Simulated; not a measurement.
# Lu2Fe4O8, r2SCAN: a self-consistent calculation at fixed positions

Program: an electronic-structure code (development build), plane waves with its own PAW datasets. The cell is strained, with displaced atoms. It was generated, and needn't be a real material.

## Input

Lengths are in Å, energies in eV and positions fractional. Keys for the starting density, mixing and convergence are left out.

```yaml
crystal:
  lattice:
    - [4.830005, 2.88654, 0.043766]
    - [-1.661667, 2.976027, -0.076242]
    - [0.172793, -2.09987, 8.63405]
  atoms:
    - { symbol: Lu, position: [0.016566, 0.041015, 0.004553] }
    - { symbol: Lu, position: [0.484961, 0.49823, 0.996823] }
    - { symbol: Fe, position: [0.101518, 0.314617, 0.645482] }
    - { symbol: Fe, position: [0.59381, 0.8421, 0.642561] }
    - { symbol: Fe, position: [0.388924, 0.157513, 0.362641] }
    - { symbol: Fe, position: [0.907562, 0.699888, 0.35706] }
    - { symbol: O, position: [0.058121, 0.179858, 0.385657] }
    - { symbol: O, position: [0.566575, 0.669752, 0.384014] }
    - { symbol: O, position: [0.441003, 0.328102, 0.62315] }
    - { symbol: O, position: [0.91286, 0.843128, 0.625363] }
    - { symbol: O, position: [0.149441, 0.432821, 0.866136] }
    - { symbol: O, position: [0.656067, 0.961259, 0.876608] }
    - { symbol: O, position: [0.34991, 0.059992, 0.114959] }
    - { symbol: O, position: [0.849365, 0.580006, 0.126399] }
kpoints:
  mp_grid: { grid: [3, 5, 2], shift: [0.5, 0.5, 0.5] }
magnetization:
  spin_polarized: false
scf:
  occupations: { method: fermi_dirac }
  lower_state_search: "off"
hamiltonian:
  pseudopotentials: { kind: paw }
  xc: r2scan
basis:
  ecutwfc: 500
```

## Result

- Free energy: -51982.7620 eV per cell, -3713.0544 eV per atom (its zero depends on the PAW datasets)
- Energy extrapolated to zero smearing: -51982.5484 eV per cell
- Valence electrons: 162
- k-points at the start of the run: 15
- Spin: not polarised

Electrons near each atom are the smooth valence density's integral over a sphere (radii in Å: Lu 1.40, Fe 1.40, O 0.95). The spheres may overlap, only waves up to 11 Å⁻¹ are summed, and the values aren't ionic charges.

| Atom | Electrons |
|---|---|
| Lu 1 | 23.30 |
| Lu 2 | 23.30 |
| Fe 3 | 16.02 |
| Fe 4 | 16.32 |
| Fe 5 | 15.88 |
| Fe 6 | 16.11 |
| O 7 | 5.74 |
| O 8 | 5.67 |
| O 9 | 5.71 |
| O 10 | 5.70 |
| O 11 | 5.82 |
| O 12 | 5.76 |
| O 13 | 5.84 |
| O 14 | 5.76 |

Long-wave Fourier components of the smooth valence density, as the integral over the cell of the density times exp(-iG·r), in electrons:

| h k l | d, Å | Re | Im |
|---|---|---|---|
| 0 0 1 | 8.596 | 8.62 | 1.17 |
| 1 0 0 | 5.600 | 0.42 | -4.87 |
| 1 0 -1 | 4.905 | 0.50 | -1.26 |
| 1 0 1 | 4.505 | -0.32 | -5.76 |
| 0 0 2 | 4.298 | 30.8 | -0.12 |
| 1 0 -2 | 3.573 | -3.20 | -3.66 |
| 0 1 -1 | 3.368 | -6.33 | -3.81 |
| 0 1 0 | 3.312 | 4.78 | -5.07 |
| 1 0 2 | 3.267 | -0.76 | -3.73 |
| 0 1 -2 | 2.986 | 1.17 | -3.99 |
| 1 1 -1 | 2.943 | 49.2 | -3.02 |
| 0 1 1 | 2.872 | 0.26 | -5.46 |
| 0 0 3 | 2.865 | 71.4 | -3.71 |
| 1 1 0 | 2.859 | -20.1 | -3.08 |

This state isn't known to be the ground state. Spin polarisation was switched off, and a magnetic state may lie much lower.
